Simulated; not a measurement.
# Br2N2Ti2, HSE06: a self-consistent calculation at fixed positions

Program: an electronic-structure code (development build), plane waves with its own PAW datasets. The cell is a known structure type with other elements put in, at an estimated volume. It was generated, and needn't be a real material.

## Input

Lengths are in Å, energies in eV and positions fractional. Keys for the starting density, mixing and convergence are left out.

```yaml
crystal:
  lattice:
    - [4.047576, 0.0, 0.0]
    - [0.0, 3.349505, 0.0]
    - [0.0, 0.0, 8.022157]
  atoms:
    - { symbol: Br, position: [0.0, 0.0, 0.33] }
    - { symbol: Br, position: [0.5, 0.5, 0.67] }
    - { symbol: "N", position: [0.0, 0.0, 0.95] }
    - { symbol: "N", position: [0.5, 0.5, 0.05] }
    - { symbol: Ti, position: [0.0, 0.5, 0.1] }
    - { symbol: Ti, position: [0.5, 0.0, 0.9] }
kpoints:
  mp_grid: { grid: [3, 4, 1], shift: [0, 0, 0] }
magnetization:
  spin_polarized: false
scf:
  occupations: { method: methfessel_paxton, width: 0.028 }
hamiltonian:
  pseudopotentials: { kind: paw }
  xc: hse06
basis:
  ecutwfc: 420
```

## Result

The hybrid ran on the mesh above. Its free energy and density were then corrected to a 5×5×3 mesh, by adding the change that a PBE run showed between the two meshes.

- Free energy: -11344.4257 eV per cell, -1890.7376 eV per atom (its zero depends on the PAW datasets)
- Valence electrons: 48
- k-points at the start of the run: 6
- Spin: not polarised

Electrons near each atom are the smooth valence density's integral over a sphere (radii in Å: Br 1.40, N 1.02, Ti 1.40). The spheres may overlap, only waves up to 11 Å⁻¹ are summed, and the values aren't ionic charges.

| Atom | Electrons |
|---|---|
| Br 1 | 6.20 |
| Br 2 | 6.20 |
| N 3 | 4.96 |
| N 4 | 4.96 |
| Ti 5 | 11.32 |
| Ti 6 | 11.32 |

Long-wave Fourier components of the smooth valence density, as its integral over the cell times exp(-iG·r), in electrons:

| h k l | d, Å | Re | Im |
|---|---|---|---|
| 0 0 1 | 8.022 | 20.8 | 0.00 |
| 0 0 2 | 4.011 | 7.42 | 0.00 |
| 1 0 1 | 3.614 | 0.00 | -13.7 |
| 1 0 -1 | 3.614 | 0.00 | 13.7 |
| 0 1 1 | 3.091 | 0.00 | 5.37 |
| 0 1 -1 | 3.091 | 0.00 | -5.37 |
| 1 0 2 | 2.849 | 0.00 | -4.84 |
| 1 0 -2 | 2.849 | 0.00 | 4.84 |
| 0 0 3 | 2.674 | 4.24 | 0.00 |
| 1 1 0 | 2.580 | -2.37 | 0.00 |
| 1 -1 0 | 2.580 | -2.37 | 0.00 |
| 0 1 2 | 2.571 | 0.00 | 18.8 |
| 0 1 -2 | 2.571 | 0.00 | -18.8 |
| 1 1 1 | 2.457 | -5.94 | 0.00 |

This state isn't known to be the ground state.
